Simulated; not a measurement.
# SiCa2, HSE06: a self-consistent calculation at fixed positions

Program: an electronic-structure code (development build), plane waves with its own PAW datasets. The system is an isolated atom, molecule or cluster in a periodic box.

## Input

Lengths are in Å, energies in eV and positions fractional. Keys for the starting density, mixing and convergence are left out.

```yaml
crystal:
  lattice:
    - [11.211197, 0.0, 0.0]
    - [0.0, 9.095194, 0.0]
    - [0.0, 0.0, 9.717801]
  atoms:
    - { symbol: Si, position: [0.512519542, 0.400350308, 0.613401498], spin: 0.3333 }
    - { symbol: Ca, position: [0.342042998, 0.403215019, 0.386598502], spin: 0.3333 }
    - { symbol: Ca, position: [0.657957002, 0.599649692, 0.437561239], spin: 0.3333 }
kpoints:
  mp_grid: { grid: [1, 1, 1], shift: [0, 0, 0] }
magnetization:
  spin_polarized: true
scf:
  occupations: { method: fermi_dirac }
hamiltonian:
  pseudopotentials: { kind: paw }
  xc: hse06
basis:
  ecutwfc: 420
total_charge: -1
```

## Result

- Free energy: -4268.2092 eV per cell, -1422.7364 eV per atom (its zero depends on the PAW datasets)
- Energy extrapolated to zero smearing: -4268.1966 eV per cell
- Valence electrons: 25
- k-points at the start of the run: 1
- Spin: collinear
- Total spin moment of the cell: about 1.0 μB

Electrons near each atom are the smooth valence density's integral over a sphere (radii in Å: Si 1.40, Ca 1.40). The spheres may overlap, only waves up to 11 Å⁻¹ are summed, and the values aren't ionic charges. The spin moments are the program's own, from other spheres that don't overlap.

| Atom | Electrons | Spin moment, μB |
|---|---|---|
| Si 1 | 2.85 | 0.42 |
| Ca 2 | 8.29 | 0.05 |
| Ca 3 | 8.27 | -0.02 |

Long-wave Fourier components of the smooth valence density, as its integral over the cell times exp(-iG·r), in electrons:

| h k l | d, Å | Re | Im |
|---|---|---|---|
| 1 0 0 | 11.211 | -14.2 | 0.31 |
| 0 0 1 | 9.718 | -18.3 | -6.90 |
| 0 1 0 | 9.095 | -17.9 | -2.16 |
| 1 0 1 | 7.343 | 8.42 | 1.10 |
| 1 0 -1 | 7.343 | 12.7 | -3.91 |
| 1 1 0 | 7.063 | 2.38 | 1.86 |
| 1 -1 0 | 7.063 | 18.5 | -2.15 |
| 0 1 1 | 6.641 | 13.7 | 5.90 |
| 0 1 -1 | 6.641 | 13.3 | -4.69 |
| 1 1 1 | 5.713 | -0.44 | 2.03 |
| 1 1 -1 | 5.713 | -2.68 | -1.82 |
| 1 -1 1 | 5.713 | -12.0 | -4.25 |
| 1 -1 -1 | 5.713 | -16.4 | 8.04 |
| 2 0 0 | 5.606 | -3.29 | -0.41 |

This state isn't known to be the ground state.
